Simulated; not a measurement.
# Na4Hg4, PBE: a self-consistent calculation at fixed positions

Program: an electronic-structure code (development build), plane waves with its own PAW datasets. The cell is strained, with displaced atoms. It was generated, and needn't be a real material.

## Input

Lengths are in Å, energies in eV and positions fractional. Keys for the starting density, mixing and convergence are left out.

```yaml
crystal:
  lattice:
    - [3.399033, 5.319318, 0.069823]
    - [3.4291, -5.339353, -0.028371]
    - [-0.030037, -0.047413, -5.242747]
  atoms:
    - { symbol: Na, position: [0.370379, 0.67064, 0.759922] }
    - { symbol: Na, position: [0.653091, 0.390376, 0.26314] }
    - { symbol: Hg, position: [0.306519, 0.101668, 0.727503] }
    - { symbol: Hg, position: [0.674611, 0.85114, 0.237756] }
    - { symbol: Hg, position: [0.152659, 0.316643, 0.256462] }
    - { symbol: Hg, position: [0.887341, 0.707179, 0.744656] }
    - { symbol: Na, position: [0.827552, 0.175424, 0.774667] }
    - { symbol: Na, position: [0.213463, 0.831514, 0.245943] }
kpoints:
  mp_grid: { grid: [3, 3, 4], shift: [0.0, 0.0, 0.0] }
magnetization:
  spin_polarized: false
scf:
  occupations: { method: fermi_dirac }
  lower_state_search: "off"
hamiltonian:
  pseudopotentials: { kind: paw }
  xc: pbe
basis:
  ecutwfc: 420
```

## Result

- Free energy: -61201.0047 eV per cell, -7650.1256 eV per atom (its zero depends on the PAW datasets)
- Energy extrapolated to zero smearing: -61200.9415 eV per cell
- Valence electrons: 116
- k-points at the start of the run: 19
- Spin: not polarised

Electrons near each atom are the smooth valence density's integral over a sphere (radii in Å: Na 1.40, Hg 1.40). The spheres may overlap, only waves up to 11 Å⁻¹ are summed, and the values aren't ionic charges.

| Atom | Electrons |
|---|---|
| Na 1 | 8.34 |
| Na 2 | 8.32 |
| Hg 3 | 18.61 |
| Hg 4 | 18.58 |
| Hg 5 | 18.56 |
| Hg 6 | 18.60 |
| Na 7 | 8.32 |
| Na 8 | 8.37 |

Long-wave Fourier components of the smooth valence density, as its integral over the cell times exp(-iG·r), in electrons:

| h k l | d, Å | Re | Im |
|---|---|---|---|
| 0 1 0 | 5.764 | 10.1 | 6.32 |
| 1 0 0 | 5.734 | 4.67 | -3.74 |
| 1 -1 0 | 5.329 | 14.8 | -1.15 |
| 0 0 1 | 5.242 | -1.07 | -0.20 |
| 1 0 -1 | 3.908 | -2.89 | -2.14 |
| 0 1 -1 | 3.878 | 5.67 | -4.75 |
| 0 1 1 | 3.878 | -5.22 | 9.11 |
| 1 0 1 | 3.831 | 3.02 | 8.38 |
| 1 -1 -1 | 3.772 | -29.7 | 8.99 |
| 1 -1 1 | 3.703 | 26.4 | 0.52 |
| 1 1 0 | 3.414 | -23.0 | -5.99 |
| 1 -2 0 | 3.159 | -4.41 | -1.45 |
| 2 -1 0 | 3.144 | -1.54 | -0.14 |
| 0 2 0 | 2.882 | -28.0 | 4.00 |

This state isn't known to be the ground state.
